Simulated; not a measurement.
# Ca4Tl4, PBE: a self-consistent calculation at fixed positions

Program: an electronic-structure code (development build), plane waves with its own PAW datasets. The cell is strained, with displaced atoms. It was generated, and needn't be a real material.

## Input

Lengths are in Å, energies in eV and positions fractional. Keys for the starting density, mixing and convergence are left out.

```yaml
crystal:
  lattice:
    - [7.574697, 0.017149, 0.007096]
    - [0.017149, 7.672445, -0.093048]
    - [0.003548, -0.046524, 3.784797]
  atoms:
    - { symbol: Ca, position: [0.015069, 0.993314, 0.023942] }
    - { symbol: Ca, position: [0.001143, 0.488481, 0.995419] }
    - { symbol: Ca, position: [0.503364, 0.993057, 0.011142] }
    - { symbol: Ca, position: [0.505752, 0.505241, 0.010749] }
    - { symbol: Tl, position: [0.254967, 0.234895, 0.51824] }
    - { symbol: Tl, position: [0.248108, 0.762774, 0.51353] }
    - { symbol: Tl, position: [0.763271, 0.242307, 0.512938] }
    - { symbol: Tl, position: [0.753884, 0.745765, 0.502006] }
kpoints:
  mp_grid: { grid: [3, 3, 5], shift: [0.0, 0.5, 0.5] }
magnetization:
  spin_polarized: false
scf:
  occupations: { method: fermi_dirac }
  lower_state_search: "off"
hamiltonian:
  pseudopotentials: { kind: paw }
  xc: pbe
basis:
  ecutwfc: 420
```

## Result

- Free energy: -53047.4752 eV per cell, -6630.9344 eV per atom (its zero depends on the PAW datasets)
- Energy extrapolated to zero smearing: -53047.4203 eV per cell
- Valence electrons: 92
- k-points at the start of the run: 23
- Spin: not polarised

Electrons near each atom are the smooth valence density's integral over a sphere (radii in Å: Ca 1.40, Tl 1.40). The spheres may overlap, only waves up to 11 Å⁻¹ are summed, and the values aren't ionic charges.

| Atom | Electrons |
|---|---|
| Ca 1 | 8.48 |
| Ca 2 | 8.45 |
| Ca 3 | 8.46 |
| Ca 4 | 8.43 |
| Tl 5 | 11.37 |
| Tl 6 | 11.38 |
| Tl 7 | 11.36 |
| Tl 8 | 11.37 |

Long-wave Fourier components of the smooth valence density, as its integral over the cell times exp(-iG·r), in electrons:

| h k l | d, Å | Re | Im |
|---|---|---|---|
| 0 1 0 | 7.671 | 2.32 | 0.43 |
| 1 0 0 | 7.575 | 1.00 | -0.43 |
| 1 1 0 | 5.402 | -0.02 | -3.46 |
| 1 -1 0 | 5.378 | 0.01 | -1.41 |
| 0 2 0 | 3.835 | -7.83 | 0.12 |
| 2 0 0 | 3.787 | -7.91 | 0.08 |
| 0 0 1 | 3.784 | -7.81 | 0.80 |
| 1 2 0 | 3.428 | 0.26 | 0.84 |
| 0 1 -1 | 3.427 | -2.44 | 1.18 |
| 1 -2 0 | 3.416 | -1.77 | -1.71 |
| 2 1 0 | 3.402 | 0.06 | -0.66 |
| 2 -1 0 | 3.390 | -3.27 | -0.95 |
| 1 0 1 | 3.388 | 0.02 | -0.16 |
| 1 0 -1 | 3.382 | -1.50 | -0.44 |

This state isn't known to be the ground state.
